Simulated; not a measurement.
# Ce2VN3, PBE: a self-consistent calculation at fixed positions

Program: an electronic-structure code (development build), plane waves with its own PAW datasets. The cell is a known structure type with other elements put in, then strained and with its atoms displaced. It was generated, and needn't be a real material.

## Input

Lengths are in Å, energies in eV and positions fractional. Keys for the starting density, mixing and convergence are left out.

```yaml
crystal:
  lattice:
    - [0.014261, 3.391719, 0.033144]
    - [3.718784, 0.015526, 0.01953]
    - [1.834076, 1.643675, -6.239783]
  atoms:
    - { symbol: Ce, position: [0.358549, 0.36018, 0.292653] }
    - { symbol: Ce, position: [0.64261, 0.633562, 0.708161] }
    - { symbol: V, position: [0.001919, 0.997911, 0.001764] }
    - { symbol: "N", position: [0.99186, 0.509796, 0.000591] }
    - { symbol: "N", position: [0.174356, 0.170254, 0.667057] }
    - { symbol: "N", position: [0.832354, 0.837029, 0.326034] }
kpoints:
  mp_grid: { grid: [6, 5, 3], shift: [0.5, 0.5, 0.5] }
magnetization:
  spin_polarized: false
scf:
  occupations: { method: fermi_dirac }
  lower_state_search: "off"
hamiltonian:
  pseudopotentials: { kind: paw }
  xc: pbe
basis:
  ecutwfc: 420
```

## Result

- Free energy: -17223.5929 eV per cell, -2870.5988 eV per atom (its zero depends on the PAW datasets)
- Energy extrapolated to zero smearing: -17223.4845 eV per cell
- Valence electrons: 52
- k-points at the start of the run: 45
- Spin: not polarised

Electrons near each atom are the smooth valence density's integral over a sphere (radii in Å: Ce 1.40, V 1.40, N 1.02). The spheres may overlap, only waves up to 11 Å⁻¹ are summed, and the values aren't ionic charges.

| Atom | Electrons |
|---|---|
| Ce 1 | 9.54 |
| Ce 2 | 9.53 |
| V 3 | 13.23 |
| N 4 | 5.10 |
| N 5 | 4.86 |
| N 6 | 4.87 |

Long-wave Fourier components of the smooth valence density, as its integral over the cell times exp(-iG·r), in electrons:

| h k l | d, Å | Re | Im |
|---|---|---|---|
| 0 0 1 | 6.265 | 6.79 | -0.23 |
| 0 1 0 | 3.575 | 1.61 | 0.12 |
| 0 1 1 | 3.555 | 2.91 | 0.16 |
| 1 0 0 | 3.289 | 9.27 | 0.03 |
| 1 0 1 | 3.258 | 10.2 | 0.01 |
| 0 0 2 | 3.132 | -0.14 | -0.35 |
| 0 1 -1 | 2.792 | 5.35 | 0.84 |
| 0 1 2 | 2.763 | 5.61 | 0.13 |
| 1 0 -1 | 2.658 | 11.1 | 0.43 |
| 1 0 2 | 2.608 | 10.9 | -0.31 |
| 1 1 1 | 2.516 | 16.4 | -0.07 |
| 1 -1 0 | 2.495 | 16.2 | -0.64 |
| 1 1 0 | 2.352 | 0.22 | 0.16 |
| 1 -1 -1 | 2.324 | -0.19 | -0.32 |

This state isn't known to be the ground state.
